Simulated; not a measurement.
# Sc4Si4Sm4, PBE: a self-consistent calculation at fixed positions

Program: an electronic-structure code (development build), plane waves with its own PAW datasets. The cell is strained, with displaced atoms. It was generated, and needn't be a real material.

## Input

Lengths are in Å, energies in eV and positions fractional. Keys for the starting density, mixing and convergence are left out.

```yaml
crystal:
  lattice:
    - [-2.237165, 2.084079, 7.833154]
    - [4.446904, -0.019666, -0.002122]
    - [-0.039332, 8.832447, -0.146427]
  atoms:
    - { symbol: Sc, position: [0.013912, 0.031456, 0.249783] }
    - { symbol: Sc, position: [0.00459, 0.01121, 0.74814] }
    - { symbol: Sc, position: [0.99983, 0.472624, 0.009169] }
    - { symbol: Sc, position: [0.993191, 0.483444, 0.504489] }
    - { symbol: Si, position: [0.232154, 0.106605, 0.928291] }
    - { symbol: Si, position: [0.240105, 0.102753, 0.445439] }
    - { symbol: Si, position: [0.759716, 0.894408, 0.571351] }
    - { symbol: Si, position: [0.763943, 0.898298, 0.050064] }
    - { symbol: Sm, position: [0.652558, 0.321232, 0.829784] }
    - { symbol: Sm, position: [0.652545, 0.322416, 0.335893] }
    - { symbol: Sm, position: [0.35958, 0.690698, 0.666889] }
    - { symbol: Sm, position: [0.340699, 0.691749, 0.164262] }
kpoints:
  mp_grid: { grid: [3, 4, 2], shift: [0.0, 0.0, 0.0] }
magnetization:
  spin_polarized: false
scf:
  occupations: { method: fermi_dirac }
  lower_state_search: "off"
hamiltonian:
  pseudopotentials: { kind: paw }
  xc: pbe
basis:
  ecutwfc: 420
```

## Result

- Free energy: -44052.9898 eV per cell, -3671.0825 eV per atom (its zero depends on the PAW datasets)
- Energy extrapolated to zero smearing: -44051.2197 eV per cell
- Valence electrons: 124
- k-points at the start of the run: 14
- Spin: not polarised

Electrons near each atom are the smooth valence density's integral over a sphere (radii in Å: Sc 1.40, Si 1.40, Sm 1.40). The spheres may overlap, only waves up to 11 Å⁻¹ are summed, and the values aren't ionic charges.

| Atom | Electrons |
|---|---|
| Sc 1 | 9.52 |
| Sc 2 | 9.55 |
| Sc 3 | 9.54 |
| Sc 4 | 9.52 |
| Si 5 | 3.26 |
| Si 6 | 3.22 |
| Si 7 | 3.26 |
| Si 8 | 3.20 |
| Sm 9 | 13.64 |
| Sm 10 | 13.62 |
| Sm 11 | 13.63 |
| Sm 12 | 13.63 |

Long-wave Fourier components of the smooth valence density, as its integral over the cell times exp(-iG·r), in electrons:

| h k l | d, Å | Re | Im |
|---|---|---|---|
| 0 0 1 | 8.575 | -0.36 | 0.91 |
| 1 0 0 | 7.865 | 7.66 | -0.39 |
| 1 0 1 | 6.645 | -0.68 | -2.64 |
| 1 0 -1 | 5.207 | 2.35 | 0.38 |
| 0 0 2 | 4.288 | -16.4 | -1.73 |
| 1 -1 0 | 4.280 | -17.4 | 2.39 |
| 0 1 0 | 4.278 | -11.0 | -3.70 |
| 1 0 2 | 4.213 | -12.3 | -0.20 |
| 2 0 1 | 3.952 | -2.58 | 0.81 |
| 1 -1 1 | 3.947 | -0.43 | 2.57 |
| 2 0 0 | 3.933 | 8.56 | -1.14 |
| 0 1 1 | 3.919 | -0.72 | 0.56 |
| 0 1 -1 | 3.743 | 1.04 | -0.57 |
| 1 -1 -1 | 3.722 | -0.32 | -0.19 |

This state isn't known to be the ground state.
